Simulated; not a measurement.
# Gd2Ir4, r2SCAN: a self-consistent calculation at fixed positions

Program: an electronic-structure code (development build), plane waves with its own PAW datasets. The cell matches entry 2310173 of the Crystallography Open Database, at 1.004 times its volume per atom.

## Input

Lengths are in Å, energies in eV and positions fractional. Keys for the starting density, mixing and convergence are left out.

```yaml
crystal:
  lattice:
    - [0.0, 3.7801765, 3.7801765]
    - [3.7801765, 0.0, 3.7801765]
    - [3.7801765, 3.7801765, 0.0]
  atoms:
    - { symbol: Gd, position: [0.0, 0.0, 0.0] }
    - { symbol: Gd, position: [0.25, 0.25, 0.25] }
    - { symbol: Ir, position: [0.625, 0.625, 0.625] }
    - { symbol: Ir, position: [0.125, 0.625, 0.625] }
    - { symbol: Ir, position: [0.625, 0.625, 0.125] }
    - { symbol: Ir, position: [0.625, 0.125, 0.625] }
kpoints:
  mp_grid: { grid: [4, 4, 4], shift: [0.0, 0.0, 0.0] }
magnetization:
  spin_polarized: false
scf:
  occupations: { method: fermi_dirac }
  lower_state_search: standard
hamiltonian:
  pseudopotentials: { kind: paw }
  xc: r2scan
basis:
  ecutwfc: 500
```

## Result

- Free energy: -66476.0210 eV per cell, -11079.3368 eV per atom (its zero depends on the PAW datasets)
- Energy extrapolated to zero smearing: -66475.8183 eV per cell
- Valence electrons: 104
- k-points at the start of the run: 36 (the crystal's symmetry wasn't imposed)
- Spin: not polarised

Electrons near each atom are the smooth valence density's integral over a sphere (radii in Å: Gd 1.40, Ir 1.40). The spheres may overlap, only waves up to 11 Å⁻¹ are summed, and the values aren't ionic charges.

| Atom | Electrons |
|---|---|
| Gd 1 | 15.93 |
| Gd 2 | 15.93 |
| Ir 3 | 16.15 |
| Ir 4 | 16.15 |
| Ir 5 | 16.15 |
| Ir 6 | 16.15 |

Long-wave Fourier components of the smooth valence density, as its integral over the cell times exp(-iG·r), in electrons:

| h k l | d, Å | Re | Im |
|---|---|---|---|
| 0 0 1 | 4.365 | -4.96 | 4.96 |
| 0 1 0 | 4.365 | -4.96 | 4.96 |
| 1 0 0 | 4.365 | -4.96 | 4.96 |
| 1 1 1 | 4.365 | -4.96 | -4.96 |
| 0 1 -1 | 2.673 | 18.7 | 0.00 |
| 1 0 -1 | 2.673 | 18.7 | 0.00 |
| 1 1 2 | 2.673 | 18.7 | 0.00 |
| 1 2 1 | 2.673 | 18.7 | 0.00 |
| 1 -1 0 | 2.673 | 18.7 | 0.00 |
| 2 1 1 | 2.673 | 18.7 | 0.00 |
| 0 1 2 | 2.280 | 18.0 | 18.0 |
| 0 2 1 | 2.280 | 18.0 | 18.0 |
| 1 0 2 | 2.280 | 18.0 | 18.0 |
| 1 1 -1 | 2.280 | 18.0 | -18.0 |

This state isn't known to be the ground state.
